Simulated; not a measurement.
# NaFeZr2F11, r2SCAN +U: a self-consistent calculation at fixed positions

Program: an electronic-structure code (development build), plane waves with its own PAW datasets. The cell is disordered. It was generated, and needn't be a real material.

## Input

Lengths are in Å, energies in eV and positions fractional. Keys for the starting density, mixing and convergence are left out.

```yaml
crystal:
  lattice:
    - [5.69066, 0.715221, -0.017651]
    - [-0.904884, 6.848609, 0.281185]
    - [-1.051574, -0.242783, 6.035482]
  atoms:
    - { symbol: Na, position: [0.245585, 0.593865, 0.134742] }
    - { symbol: Fe, position: [0.722433, 0.796866, 0.010096] }
    - { symbol: Zr, position: [0.955226, 0.17503, 0.427872] }
    - { symbol: Zr, position: [0.502734, 0.420906, 0.681311] }
    - { symbol: F, position: [0.158886, 0.021045, 0.850806] }
    - { symbol: F, position: [0.795977, 0.448778, 0.094866] }
    - { symbol: F, position: [0.433045, 0.106436, 0.395846] }
    - { symbol: F, position: [0.702549, 0.758715, 0.53393] }
    - { symbol: F, position: [0.295775, 0.861585, 0.461594] }
    - { symbol: F, position: [0.003691, 0.789895, 0.728947] }
    - { symbol: F, position: [0.970259, 0.774205, 0.386175] }
    - { symbol: F, position: [0.032624, 0.513619, 0.710609] }
    - { symbol: F, position: [0.055309, 0.268363, 0.933511] }
    - { symbol: F, position: [0.489795, 0.994053, 0.701635] }
    - { symbol: F, position: [0.792406, 0.104608, 0.824938] }
kpoints:
  mp_grid: { grid: [3, 3, 3], shift: [0.5, 0.0, 0.0] }
magnetization:
  spin_polarized: false
scf:
  occupations: { method: fermi_dirac }
  lower_state_search: "off"
hamiltonian:
  pseudopotentials: { kind: paw }
  xc: r2scan
  hubbard:
    projectors: all-electron-ortho-atomic
    sites: [{ species: Fe, l: d, u_eff: 2.77 }]
basis:
  ecutwfc: 500
```

## Result

- Free energy: -23244.7320 eV per cell, -1549.6488 eV per atom (its zero depends on the PAW datasets)
- Energy extrapolated to zero smearing: -23244.5090 eV per cell
- Valence electrons: 126
- k-points at the start of the run: 14
- Spin: not polarised

Electrons near each atom are the smooth valence density's integral over a sphere (radii in Å: Na 1.40, Fe 1.40, Zr 1.40, F 0.96). The spheres may overlap, only waves up to 11 Å⁻¹ are summed, and the values aren't ionic charges.

| Atom | Electrons |
|---|---|
| Na 1 | 8.12 |
| Fe 2 | 14.54 |
| Zr 3 | 9.28 |
| Zr 4 | 9.38 |
| F 5 | 6.53 |
| F 6 | 6.62 |
| F 7 | 6.59 |
| F 8 | 6.57 |
| F 9 | 6.54 |
| F 10 | 6.53 |
| F 11 | 6.58 |
| F 12 | 6.59 |
| F 13 | 6.58 |
| F 14 | 6.56 |
| F 15 | 6.60 |

Eigenvalues of the Hubbard occupation matrices (for one spin):

- Fe 2 3d: 0.10 0.15 0.97 0.99 1.00

Long-wave Fourier components of the smooth valence density, as its integral over the cell times exp(-iG·r), in electrons:

| h k l | d, Å | Re | Im |
|---|---|---|---|
| 0 1 0 | 6.912 | 10.8 | 12.9 |
| 0 0 1 | 6.032 | -2.08 | 18.6 |
| 1 0 0 | 5.644 | 13.9 | 10.0 |
| 0 1 1 | 4.596 | -5.21 | 6.29 |
| 1 0 -1 | 4.544 | 9.73 | 9.48 |
| 0 1 -1 | 4.495 | -14.3 | -5.56 |
| 1 -1 0 | 4.377 | 3.38 | 0.23 |
| 1 1 0 | 4.367 | -11.5 | 0.20 |
| 1 -1 -1 | 3.830 | 6.35 | 11.5 |
| 1 0 1 | 3.797 | 4.56 | 11.1 |
| 1 1 -1 | 3.765 | -1.64 | -1.86 |
| 0 2 0 | 3.456 | -6.16 | 3.02 |
| 1 1 1 | 3.346 | -7.44 | -4.66 |
| 1 -1 1 | 3.311 | 8.64 | 17.9 |

This state isn't known to be the ground state.
